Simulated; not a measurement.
# Tl3Yb, r2SCAN: a self-consistent calculation at fixed positions

Program: an electronic-structure code (development build), plane waves with its own PAW datasets. The cell is a crystal's, with a point defect. It was generated, and needn't be a real material.

## Input

Lengths are in Å, energies in eV and positions fractional. Keys for the starting density, mixing and convergence are left out.

```yaml
crystal:
  lattice:
    - [4.748138, 0.087831, -0.20711]
    - [0.087831, 4.672884, 0.048823]
    - [-0.20711, 0.048823, 4.53155]
  atoms:
    - { symbol: Tl, position: [0.009957, 0.535074, 0.474823] }
    - { symbol: Tl, position: [0.419277, 0.010262, 0.489108] }
    - { symbol: Yb, position: [0.492371, 0.473826, 0.05823] }
    - { symbol: Tl, position: [0.970533, 0.048268, 0.997716] }
kpoints:
  mp_grid: { grid: [4, 4, 4], shift: [0.5, 0.0, 0.5] }
magnetization:
  spin_polarized: false
scf:
  occupations: { method: fermi_dirac }
  lower_state_search: "off"
hamiltonian:
  pseudopotentials: { kind: paw }
  xc: r2scan
basis:
  ecutwfc: 500
```

## Result

- Free energy: -48182.0042 eV per cell, -12045.5010 eV per atom (its zero depends on the PAW datasets)
- Energy extrapolated to zero smearing: -48181.9448 eV per cell
- Valence electrons: 63
- k-points at the start of the run: 32
- Spin: not polarised

Electrons near each atom are the smooth valence density's integral over a sphere (radii in Å: Tl 1.40, Yb 1.40). The spheres may overlap, only waves up to 11 Å⁻¹ are summed, and the values aren't ionic charges.

| Atom | Electrons |
|---|---|
| Tl 1 | 11.43 |
| Tl 2 | 11.43 |
| Yb 3 | 22.09 |
| Tl 4 | 11.40 |

Long-wave Fourier components of the smooth valence density, as its integral over the cell times exp(-iG·r), in electrons:

| h k l | d, Å | Re | Im |
|---|---|---|---|
| 1 0 0 | 4.731 | -9.18 | -4.51 |
| 0 1 0 | 4.670 | -10.2 | -4.72 |
| 0 0 1 | 4.517 | 8.98 | -9.13 |
| 1 0 -1 | 3.424 | -8.90 | -0.71 |
| 1 1 0 | 3.390 | 10.3 | 1.64 |
| 0 1 1 | 3.286 | -9.61 | 0.79 |
| 1 -1 0 | 3.261 | 9.90 | -3.75 |
| 0 1 -1 | 3.209 | -8.04 | -12.8 |
| 1 0 1 | 3.130 | -9.94 | 9.97 |
| 1 1 -1 | 2.775 | 31.0 | 7.31 |
| 1 -1 -1 | 2.748 | 32.3 | 9.70 |
| 1 1 1 | 2.652 | 32.0 | -0.74 |
| 1 -1 1 | 2.551 | 27.9 | 1.03 |
| 2 0 0 | 2.365 | 26.3 | 6.91 |

This state isn't known to be the ground state.
